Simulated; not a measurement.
# Te2Ag2Ni2, revPBE +U: a self-consistent calculation at fixed positions

Program: an electronic-structure code (development build), plane waves with its own PAW datasets. The cell is a known structure type with other elements put in, at an estimated volume. It was generated, and needn't be a real material.

## Input

Lengths are in Å, energies in eV and positions fractional. Keys for the starting density, mixing and convergence are left out.

```yaml
crystal:
  lattice:
    - [2.14022849, 3.51081799, 0.0]
    - [2.14022849, -3.51081799, 0.0]
    - [0.0, 0.0, -8.42385452]
  atoms:
    - { symbol: Te, position: [0.8, 0.2, 0.75] }
    - { symbol: Te, position: [0.2, 0.8, 0.25] }
    - { symbol: Ag, position: [0.0, 0.0, 0.0] }
    - { symbol: Ag, position: [0.0, 0.0, 0.5] }
    - { symbol: Ni, position: [0.46, 0.54, 0.75], spin: 2, spin_axis: [-0.98217, 0.18791, -0.0059] }
    - { symbol: Ni, position: [0.54, 0.46, 0.25], spin: 2, spin_axis: [-0.90511, 0.27825, 0.3215] }
kpoints:
  mp_grid: { grid: [5, 5, 2], shift: [0.0, 0.0, 0.0] }
magnetization:
  noncollinear: true
  spin_orbit: false
scf:
  occupations: { method: gaussian, width: 0.2936 }
hamiltonian:
  pseudopotentials: { kind: paw }
  xc: revpbe
  hubbard:
    projectors: all-electron-ortho-atomic
    sites: [{ species: Ni, l: d, u: 4.06, j: 0.94 }]
basis:
  ecutwfc: 420
```

## Result

- Free energy: -40847.6235 eV per cell, -6807.9372 eV per atom (its zero depends on the PAW datasets)
- Energy extrapolated to zero smearing: -40847.5510 eV per cell
- Valence electrons: 106
- k-points at the start of the run: 50
- Spin: spinor wavefunctions
- Total spin moment of the cell: about (-0.6, 0.1, 0.1) μB

Electrons near each atom are the smooth valence density's integral over a sphere (radii in Å: Te 1.40, Ag 1.40, Ni 1.38). The spheres may overlap, only waves up to 11 Å⁻¹ are summed, and the values aren't ionic charges. The spin moments are the program's own, under a smooth weight round each atom that overlaps its neighbours', so an atom can show some of a neighbour's spin and they needn't add up to the total.

| Atom | Electrons | Spin moment (x, y, z), μB |
|---|---|---|
| Te 1 | 14.42 | -0.02, 0.01, 0.00 |
| Te 2 | 14.42 | -0.02, 0.01, 0.00 |
| Ag 3 | 18.15 | -0.02, 0.01, 0.00 |
| Ag 4 | 18.15 | -0.02, 0.01, 0.00 |
| Ni 5 | 17.86 | -0.21, 0.05, 0.04 |
| Ni 6 | 17.86 | -0.21, 0.05, 0.04 |

Eigenvalues of the Hubbard occupation matrices (spin and orbital together):

- Ni 5 3d: 0.83 0.85 0.88 0.89 0.90 0.93 0.94 0.95 0.96 0.97
- Ni 6 3d: 0.83 0.85 0.88 0.89 0.90 0.93 0.94 0.95 0.96 0.97

Long-wave Fourier components of the smooth valence density, as its integral over the cell times exp(-iG·r), in electrons:

| h k l | d, Å | Re | Im |
|---|---|---|---|
| 0 0 2 | 4.212 | -24.3 | 0.00 |
| 0 1 0 | 3.655 | 6.46 | 0.00 |
| 1 0 0 | 3.655 | 6.46 | 0.00 |
| 1 -1 0 | 3.511 | 36.4 | 0.00 |
| 0 1 1 | 3.353 | 12.3 | 0.00 |
| 0 1 -1 | 3.353 | -12.3 | 0.00 |
| 1 0 1 | 3.353 | -12.3 | 0.00 |
| 1 0 -1 | 3.353 | 12.3 | 0.00 |
| 1 -1 1 | 3.241 | -25.4 | 0.00 |
| 1 -1 -1 | 3.241 | 25.4 | 0.00 |
| 0 1 2 | 2.760 | 43.7 | 0.00 |
| 0 1 -2 | 2.760 | 43.7 | 0.00 |
| 1 0 2 | 2.760 | 43.7 | 0.00 |
| 1 0 -2 | 2.760 | 43.7 | 0.00 |

A later search on this cell and these settings reached a lower state, so the state above isn't the ground state.
